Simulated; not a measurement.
# P3TiLa, PBE +U with spin-orbit coupling: a self-consistent calculation at fixed positions

Program: an electronic-structure code (development build), plane waves with its own PAW datasets. The cell is a known structure type with other elements put in, then strained and with its atoms displaced. It was generated, and needn't be a real material.

## Input

Lengths are in Å, energies in eV and positions fractional. Keys for the starting density, mixing and convergence are left out.

```yaml
crystal:
  lattice:
    - [4.448012, 0.051111, -0.00238]
    - [0.051111, 4.456358, -0.035732]
    - [-0.00238, -0.035732, 4.487993]
  atoms:
    - { symbol: P, position: [0.521645, 0.512066, 0.013657] }
    - { symbol: P, position: [0.987052, 0.543592, 0.507867] }
    - { symbol: P, position: [0.502054, 0.004472, 0.505472] }
    - { symbol: Ti, position: [0.51118, 0.473876, 0.50241], spin: 1, spin_axis: [-0.00053, -0.00796, 0.99997] }
    - { symbol: La, position: [0.99806, 0.01325, 0.969666] }
kpoints:
  mp_grid: { grid: [4, 4, 4], shift: [0.5, 0.5, 0.5] }
magnetization:
  noncollinear: true
  spin_orbit: true
scf:
  occupations: { method: fermi_dirac }
hamiltonian:
  pseudopotentials: { kind: paw_fr }
  xc: pbe
  hubbard:
    projectors: all-electron-ortho-atomic
    sites: [{ species: Ti, l: d, u_eff: 4.43 }]
basis:
  ecutwfc: 420
```

## Result

- Free energy: -11020.2163 eV per cell, -2204.0433 eV per atom (its zero depends on the PAW datasets)
- Energy extrapolated to zero smearing: -11020.1759 eV per cell
- Valence electrons: 38
- k-points at the start of the run: 64
- Spin: spinor wavefunctions, with every site's spin moment under 0.01 μB

Electrons near each atom are the smooth valence density's integral over a sphere (radii in Å: P 1.39, Ti 1.40, La 1.40). The spheres may overlap, only waves up to 11 Å⁻¹ are summed, and the values aren't ionic charges.

| Atom | Electrons |
|---|---|
| P 1 | 4.79 |
| P 2 | 4.83 |
| P 3 | 4.88 |
| Ti 4 | 12.13 |
| La 5 | 8.22 |

Eigenvalues of the Hubbard occupation matrices (spin and orbital together):

- Ti 4 3d: 0.21 0.21 0.23 0.23 0.25 0.25 0.45 0.46 0.46 0.46

Long-wave Fourier components of the smooth valence density, as its integral over the cell times exp(-iG·r), in electrons:

| h k l | d, Å | Re | Im |
|---|---|---|---|
| 0 0 1 | 4.488 | -6.09 | 1.44 |
| 0 1 0 | 4.455 | -5.72 | -1.11 |
| 1 0 0 | 4.447 | -5.91 | 1.49 |
| 0 1 -1 | 3.187 | 9.71 | -0.30 |
| 1 1 0 | 3.184 | 10.0 | 0.48 |
| 1 0 -1 | 3.160 | 9.91 | -1.35 |
| 1 0 1 | 3.158 | 9.88 | 0.53 |
| 0 1 1 | 3.137 | 9.69 | 1.47 |
| 1 -1 0 | 3.112 | 9.69 | -2.23 |
| 1 1 -1 | 2.612 | 0.27 | -1.82 |
| 1 1 1 | 2.582 | 0.11 | -0.90 |
| 1 -1 1 | 2.570 | 0.17 | 2.60 |
| 1 -1 -1 | 2.545 | 0.06 | 1.72 |
| 0 0 2 | 2.244 | 9.51 | 0.35 |

This state isn't known to be the ground state.
